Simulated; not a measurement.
# La2Os4, LDA with spin-orbit coupling: a self-consistent calculation at fixed positions

Program: an electronic-structure code (development build), plane waves with its own PAW datasets. The cell matches entry 1537657 of the Crystallography Open Database, at 0.980 times its volume per atom.

## Input

Lengths are in Å, energies in eV and positions fractional. Keys for the starting density, mixing and convergence are left out.

```yaml
crystal:
  lattice:
    - [0.0, 3.8450607, 3.8450607]
    - [3.8450607, 0.0, 3.8450607]
    - [3.8450607, 3.8450607, 0.0]
  atoms:
    - { symbol: La, position: [0.0, 0.0, 0.0] }
    - { symbol: La, position: [0.25, 0.25, 0.25] }
    - { symbol: Os, position: [0.625, 0.625, 0.625], spin: 2, spin_axis: [0.70711, 0.70711, 0.0] }
    - { symbol: Os, position: [0.125, 0.625, 0.625], spin: 2, spin_axis: [0.70711, 0.70711, 0.0] }
    - { symbol: Os, position: [0.625, 0.625, 0.125], spin: 2, spin_axis: [0.70711, 0.70711, 0.0] }
    - { symbol: Os, position: [0.625, 0.125, 0.625], spin: 2, spin_axis: [0.70711, 0.70711, 0.0] }
kpoints:
  mp_grid: { grid: [4, 4, 4], shift: [0.0, 0.0, 0.0] }
magnetization:
  noncollinear: true
  spin_orbit: true
scf:
  occupations: { method: gaussian, width: 0.0432 }
hamiltonian:
  pseudopotentials: { kind: paw_fr }
  xc: lda
basis:
  ecutwfc: 420
```

## Result

- Free energy: -56749.1276 eV per cell, -9458.1879 eV per atom (its zero depends on the PAW datasets)
- Energy extrapolated to zero smearing: -56749.1190 eV per cell
- Valence electrons: 86
- k-points at the start of the run: 18
- Spin: spinor wavefunctions, with every site's spin moment under 0.01 μB

Electrons near each atom are the smooth valence density's integral over a sphere (radii in Å: La 1.40, Os 1.40). The spheres may overlap, only waves up to 11 Å⁻¹ are summed, and the values aren't ionic charges.

| Atom | Electrons |
|---|---|
| La 1 | 8.43 |
| La 2 | 8.43 |
| Os 3 | 14.93 |
| Os 4 | 14.93 |
| Os 5 | 14.93 |
| Os 6 | 14.93 |

Long-wave Fourier components of the smooth valence density, as its integral over the cell times exp(-iG·r), in electrons:

| h k l | d, Å | Re | Im |
|---|---|---|---|
| 0 0 1 | 4.440 | -10.5 | 10.5 |
| 0 1 0 | 4.440 | -10.5 | 10.5 |
| 1 0 0 | 4.440 | -10.5 | 10.5 |
| 1 1 1 | 4.440 | -10.5 | -10.5 |
| 0 1 -1 | 2.719 | 6.51 | 0.00 |
| 1 0 -1 | 2.719 | 6.51 | 0.00 |
| 1 1 2 | 2.719 | 6.51 | 0.00 |
| 1 2 1 | 2.719 | 6.51 | 0.00 |
| 1 -1 0 | 2.719 | 6.51 | 0.00 |
| 2 1 1 | 2.719 | 6.51 | 0.00 |
| 1 1 -1 | 2.319 | 11.5 | -11.5 |
| 1 2 0 | 2.319 | 11.5 | 11.5 |
| 2 1 0 | 2.319 | 11.5 | 11.5 |
| 2 2 1 | 2.319 | 11.5 | -11.5 |

This state isn't known to be the ground state.
